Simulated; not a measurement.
# Tl2HgAgF4, PBE: a self-consistent calculation at fixed positions

Program: an electronic-structure code (development build), plane waves with its own PAW datasets. The cell is a known structure type with other elements put in, at an estimated volume. It was generated, and needn't be a real material.

## Input

Lengths are in Å, energies in eV and positions fractional. Keys for the starting density, mixing and convergence are left out.

```yaml
crystal:
  lattice:
    - [-3.581191, 3.581191, 3.05235]
    - [3.581191, -3.581191, 3.05235]
    - [3.581191, 3.581191, -3.05235]
  atoms:
    - { symbol: Tl, position: [0.5, 0.0, 0.5] }
    - { symbol: Tl, position: [0.0, 0.5, 0.5] }
    - { symbol: Hg, position: [0.5, 0.5, 0.0] }
    - { symbol: Ag, position: [0.0, 0.0, 0.0] }
    - { symbol: F, position: [0.42321, 0.42321, 0.36514] }
    - { symbol: F, position: [0.57679, 0.94193, 0.0] }
    - { symbol: F, position: [0.05807, 0.05807, 0.63486] }
    - { symbol: F, position: [0.94193, 0.57679, 0.0] }
kpoints:
  mp_grid: { grid: [4, 4, 4], shift: [0.0, 0.0, 0.0] }
magnetization:
  spin_polarized: false
scf:
  occupations: { method: gaussian, width: 0.1161 }
  lower_state_search: "off"
hamiltonian:
  pseudopotentials: { kind: paw }
  xc: pbe
basis:
  ecutwfc: 420
```

## Result

- Free energy: -47524.0606 eV per cell, -5940.5076 eV per atom (its zero depends on the PAW datasets)
- Energy extrapolated to zero smearing: -47524.0508 eV per cell
- Valence electrons: 93
- k-points at the start of the run: 13
- Spin: not polarised

Electrons near each atom are the smooth valence density's integral over a sphere (radii in Å: Tl 1.40, Hg 1.40, Ag 1.40, F 0.96). The spheres may overlap, only waves up to 11 Å⁻¹ are summed, and the values aren't ionic charges.

| Atom | Electrons |
|---|---|
| Tl 1 | 11.12 |
| Tl 2 | 11.12 |
| Hg 3 | 18.38 |
| Ag 4 | 17.87 |
| F 5 | 6.61 |
| F 6 | 6.61 |
| F 7 | 6.61 |
| F 8 | 6.61 |

Long-wave Fourier components of the smooth valence density, as its integral over the cell times exp(-iG·r), in electrons:

| h k l | d, Å | Re | Im |
|---|---|---|---|
| 0 0 1 | 5.065 | 17.2 | 0.00 |
| 1 -1 0 | 5.065 | 17.2 | 0.00 |
| 0 1 0 | 4.646 | 0.29 | 0.00 |
| 0 1 -1 | 4.646 | 0.29 | 0.00 |
| 1 0 0 | 4.646 | 0.29 | 0.00 |
| 1 0 -1 | 4.646 | 0.29 | 0.00 |
| 1 -1 -1 | 3.581 | 28.7 | 0.00 |
| 1 -1 1 | 3.581 | 28.7 | 0.00 |
| 1 1 -1 | 3.052 | 17.5 | 0.00 |
| 1 0 -2 | 2.836 | -0.09 | 14.5 |
| 1 -2 0 | 2.836 | -0.09 | 14.5 |
| 1 -2 1 | 2.836 | -0.09 | 14.5 |
| 2 -1 0 | 2.836 | -0.09 | -14.5 |
| 2 -1 -1 | 2.836 | -0.09 | -14.5 |

This state isn't known to be the ground state.
